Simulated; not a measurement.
# EuO, PBE with spin-orbit coupling: a self-consistent calculation at fixed positions

Program: an electronic-structure code (development build), plane waves with its own PAW datasets. The cell is strained, with displaced atoms. It was generated, and needn't be a real material.

## Input

Lengths are in Å, energies in eV and positions fractional. Keys for the starting density, mixing and convergence are left out.

```yaml
crystal:
  lattice:
    - [-0.019027, 2.616901, 2.590655]
    - [2.603164, 0.003154, 2.568474]
    - [2.586698, 2.578255, 0.01962]
  atoms:
    - { symbol: Eu, position: [0.990683, 0.993892, 0.016102], spin: 7, spin_axis: [-0.82638, 0.56154, -0.04218] }
    - { symbol: O, position: [0.504709, 0.482886, 0.508911] }
kpoints:
  mp_grid: { grid: [6, 6, 6], shift: [0.0, 0.0, 0.5] }
magnetization:
  noncollinear: true
  spin_orbit: true
scf:
  occupations: { method: fermi_dirac }
hamiltonian:
  pseudopotentials: { kind: paw_fr }
  xc: pbe
basis:
  ecutwfc: 420
```

## Result

- Free energy: -9346.2741 eV per cell, -4673.1370 eV per atom (its zero depends on the PAW datasets)
- Energy extrapolated to zero smearing: -9346.2478 eV per cell
- Valence electrons: 23
- k-points at the start of the run: 216
- Spin: spinor wavefunctions
- Total spin moment of the cell: about (-6.7, -1.6, -0.3) μB

Electrons near each atom are the smooth valence density's integral over a sphere (radii in Å: Eu 1.40, O 0.95). The spheres may overlap, only waves up to 11 Å⁻¹ are summed, and the values aren't ionic charges. The spin moments are the program's own, under a smooth weight round each atom that overlaps its neighbours', so an atom can show some of a neighbour's spin and they needn't add up to the total.

| Atom | Electrons | Spin moment (x, y, z), μB |
|---|---|---|
| Eu 1 | 14.84 | -6.17, -1.47, -0.26 |
| O 2 | 5.59 | -0.03, -0.01, 0.00 |

Long-wave Fourier components of the smooth valence density, as its integral over the cell times exp(-iG·r), in electrons:

| h k l | d, Å | Re | Im |
|---|---|---|---|
| 1 0 0 | 3.021 | 5.24 | 0.71 |
| 1 1 1 | 2.992 | 5.20 | -0.14 |
| 0 1 0 | 2.987 | 5.21 | -0.11 |
| 0 0 1 | 2.962 | 5.11 | -0.72 |
| 0 1 1 | 2.604 | 12.6 | -0.32 |
| 1 0 1 | 2.596 | 12.6 | -0.71 |
| 1 1 0 | 2.570 | 12.4 | 1.13 |
| 1 -1 0 | 1.851 | 7.84 | -0.26 |
| 2 1 1 | 1.841 | 7.79 | 0.26 |
| 1 0 -1 | 1.830 | 7.64 | 0.88 |
| 1 2 1 | 1.828 | 7.67 | 0.51 |
| 1 1 2 | 1.826 | 7.64 | -0.62 |
| 0 1 -1 | 1.812 | 7.48 | 1.11 |
| 2 0 1 | 1.577 | 1.81 | 0.28 |

This state isn't known to be the ground state.
